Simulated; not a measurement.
# Ga6CsBr, Hartree-Fock: a self-consistent calculation at fixed positions

Program: an electronic-structure code (development build), plane waves with its own PAW datasets. The cell is a known structure type with other elements put in, at an estimated volume. It was generated, and needn't be a real material.

## Input

Lengths are in Å, energies in eV and positions fractional. Keys for the starting density, mixing and convergence are left out.

```yaml
crystal:
  lattice:
    - [5.788635, 0.0, 0.0]
    - [-0.655388, 5.751414, 0.0]
    - [-0.655388, -0.734316, 5.704347]
  atoms:
    - { symbol: Ga, position: [0.0778, 0.8089, 0.7042] }
    - { symbol: Ga, position: [0.7042, 0.0778, 0.8089] }
    - { symbol: Ga, position: [0.8089, 0.7042, 0.0778] }
    - { symbol: Ga, position: [0.9222, 0.1911, 0.2958] }
    - { symbol: Ga, position: [0.2958, 0.9222, 0.1911] }
    - { symbol: Ga, position: [0.1911, 0.2958, 0.9222] }
    - { symbol: Cs, position: [0.5, 0.5, 0.5] }
    - { symbol: Br, position: [0.0, 0.0, 0.0] }
kpoints:
  mp_grid: { grid: [2, 2, 2], shift: [0, 0, 0] }
magnetization:
  spin_polarized: false
scf:
  occupations: { method: fermi_dirac }
hamiltonian:
  pseudopotentials: { kind: paw }
  xc: hf
basis:
  ecutwfc: 420
```

## Result

The hybrid ran on the mesh above. Its free energy and density were then corrected to a 3×3×3 mesh, by adding the change that a PBE run showed between the two meshes.

- Free energy: -30797.6980 eV per cell, -3849.7123 eV per atom (its zero depends on the PAW datasets)
- Valence electrons: 94
- k-points at the start of the run: 4
- Spin: not polarised

Electrons near each atom are the smooth valence density's integral over a sphere (radii in Å: Ga 1.40, Cs 1.40, Br 1.40). The spheres may overlap, only waves up to 11 Å⁻¹ are summed, and the values aren't ionic charges.

| Atom | Electrons |
|---|---|
| Ga 1 | 12.28 |
| Ga 2 | 12.28 |
| Ga 3 | 12.28 |
| Ga 4 | 12.28 |
| Ga 5 | 12.28 |
| Ga 6 | 12.28 |
| Cs 7 | 6.71 |
| Br 8 | 8.22 |

Long-wave Fourier components of the smooth valence density, as its integral over the cell times exp(-iG·r), in electrons:

| h k l | d, Å | Re | Im |
|---|---|---|---|
| 0 1 0 | 5.704 | 21.1 | 0.00 |
| 1 0 0 | 5.704 | 21.1 | 0.00 |
| 0 0 1 | 5.704 | 21.1 | 0.00 |
| 1 0 -1 | 4.319 | 8.81 | 0.00 |
| 0 1 -1 | 4.319 | 8.81 | 0.00 |
| 1 -1 0 | 4.319 | 8.81 | 0.00 |
| 1 1 0 | 3.798 | 7.36 | 0.00 |
| 0 1 1 | 3.798 | 7.36 | 0.00 |
| 1 0 1 | 3.798 | 7.36 | 0.00 |
| 1 1 -1 | 3.443 | 9.01 | 0.00 |
| 1 -1 -1 | 3.443 | 9.01 | 0.00 |
| 1 -1 1 | 3.443 | 9.01 | 0.00 |
| 1 1 1 | 2.939 | -45.7 | 0.00 |
| 0 2 0 | 2.852 | -12.8 | 0.00 |

This state isn't known to be the ground state.
